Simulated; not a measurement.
# Si2Al2Sr3, a composed functional: a self-consistent calculation at fixed positions

Program: an electronic-structure code (development build), plane waves with its own PAW datasets. The cell matches entry 7221268 of the Crystallography Open Database, at 0.972 times its volume per atom.

## Input

Lengths are in Å, energies in eV and positions fractional. Keys for the starting density, mixing and convergence are left out.

```yaml
crystal:
  lattice:
    - [0.0, 0.0, 4.77876]
    - [4.030996, 0.0, 0.0]
    - [2.015498, 9.404501, -2.38938]
  atoms:
    - { symbol: Si, position: [0.361, 0.639, 0.722] }
    - { symbol: Si, position: [0.639, 0.361, 0.278] }
    - { symbol: Al, position: [0.434, 0.066, 0.868] }
    - { symbol: Al, position: [0.566, 0.934, 0.132] }
    - { symbol: Sr, position: [0.0, 0.5, 0.0] }
    - { symbol: Sr, position: [0.185, 0.815, 0.37] }
    - { symbol: Sr, position: [0.815, 0.185, 0.63] }
kpoints:
  mp_grid: { grid: [4, 5, 2], shift: [0.5, 0.0, 0.5] }
magnetization:
  spin_polarized: false
scf:
  occupations: { method: fermi_dirac }
  lower_state_search: "off"
hamiltonian:
  pseudopotentials: { kind: paw }
  xc: { exchange: pbe, correlation: lyp }
basis:
  ecutwfc: 420
```

## Result

- Free energy: -12982.5710 eV per cell, -1854.6530 eV per atom (its zero depends on the PAW datasets)
- Energy extrapolated to zero smearing: -12982.5362 eV per cell
- Valence electrons: 44
- k-points at the start of the run: 20
- Spin: not polarised

Electrons near each atom are the smooth valence density's integral over a sphere (radii in Å: Si 1.40, Al 1.40, Sr 1.40). The spheres may overlap, only waves up to 11 Å⁻¹ are summed, and the values aren't ionic charges.

| Atom | Electrons |
|---|---|
| Si 1 | 3.39 |
| Si 2 | 3.39 |
| Al 3 | 2.31 |
| Al 4 | 2.31 |
| Sr 5 | 8.09 |
| Sr 6 | 8.08 |
| Sr 7 | 8.08 |

Long-wave Fourier components of the smooth valence density, as its integral over the cell times exp(-iG·r), in electrons:

| h k l | d, Å | Re | Im |
|---|---|---|---|
| 0 0 1 | 9.405 | -1.03 | 0.00 |
| 0 0 2 | 4.702 | 0.89 | 0.00 |
| 1 0 0 | 4.632 | 6.17 | 0.00 |
| 1 0 -1 | 4.632 | 6.17 | 0.00 |
| 0 1 0 | 3.942 | -1.61 | 0.00 |
| 0 1 1 | 3.942 | -1.62 | 0.00 |
| 1 0 1 | 3.801 | -2.50 | 0.00 |
| 1 0 -2 | 3.801 | -2.50 | 0.00 |
| 0 1 2 | 3.391 | -11.8 | 0.00 |
| 0 1 -1 | 3.391 | -11.8 | 0.00 |
| 0 0 3 | 3.135 | 12.9 | 0.00 |
| 1 1 0 | 3.081 | 6.10 | 0.00 |
| 1 -1 -1 | 3.081 | 6.10 | 0.00 |
| 1 0 2 | 2.956 | 13.8 | 0.00 |

This state isn't known to be the ground state.
